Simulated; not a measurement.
# Hg2YIr3, PBE: a self-consistent calculation at fixed positions

Program: an electronic-structure code (development build), plane waves with its own PAW datasets. The cell is a known structure type with other elements put in, at an estimated volume. It was generated, and needn't be a real material.

## Input

Lengths are in Å, energies in eV and positions fractional. Keys for the starting density, mixing and convergence are left out.

```yaml
crystal:
  lattice:
    - [3.121273, 5.400169, 0.0]
    - [3.121273, -5.400169, 0.0]
    - [0.023616, 0.0, -3.561342]
  atoms:
    - { symbol: Hg, position: [0.332, 0.668, 0.0] }
    - { symbol: Hg, position: [0.668, 0.332, 0.0] }
    - { symbol: "Y", position: [0.0, 0.0, 0.0] }
    - { symbol: Ir, position: [0.5, 0.0, 0.5] }
    - { symbol: Ir, position: [0.0, 0.5, 0.5] }
    - { symbol: Ir, position: [0.5, 0.5, 0.5] }
kpoints:
  mp_grid: { grid: [4, 4, 5], shift: [0.5, 0.5, 0.5] }
magnetization:
  spin_polarized: false
scf:
  occupations: { method: gaussian, width: 0.0818 }
  lower_state_search: "off"
hamiltonian:
  pseudopotentials: { kind: paw }
  xc: pbe
basis:
  ecutwfc: 420
```

## Result

- Free energy: -67276.7665 eV per cell, -11212.7944 eV per atom (its zero depends on the PAW datasets)
- Energy extrapolated to zero smearing: -67276.7588 eV per cell
- Valence electrons: 102
- k-points at the start of the run: 26
- Spin: not polarised

Electrons near each atom are the smooth valence density's integral over a sphere (radii in Å: Hg 1.40, Y 1.40, Ir 1.40). The spheres may overlap, only waves up to 11 Å⁻¹ are summed, and the values aren't ionic charges.

| Atom | Electrons |
|---|---|
| Hg 1 | 19.26 |
| Hg 2 | 19.26 |
| Y 3 | 8.58 |
| Ir 4 | 16.04 |
| Ir 5 | 16.04 |
| Ir 6 | 16.01 |

Long-wave Fourier components of the smooth valence density, as its integral over the cell times exp(-iG·r), in electrons:

| h k l | d, Å | Re | Im |
|---|---|---|---|
| 0 1 0 | 5.405 | -22.8 | 0.00 |
| 1 0 0 | 5.405 | -22.8 | 0.00 |
| 1 -1 0 | 5.400 | -23.6 | 0.00 |
| 0 0 1 | 3.561 | -0.28 | 0.00 |
| 1 1 0 | 3.121 | 20.6 | 0.00 |
| 1 -2 0 | 3.119 | 20.6 | 0.00 |
| 2 -1 0 | 3.119 | 20.6 | 0.00 |
| 0 1 1 | 2.982 | 2.74 | 0.00 |
| 1 0 1 | 2.982 | 2.74 | 0.00 |
| 1 -1 1 | 2.973 | 2.19 | 0.00 |
| 1 -1 -1 | 2.973 | 2.19 | 0.00 |
| 0 1 -1 | 2.966 | 2.71 | 0.00 |
| 1 0 -1 | 2.966 | 2.71 | 0.00 |
| 0 2 0 | 2.702 | 19.5 | 0.00 |

This state isn't known to be the ground state.
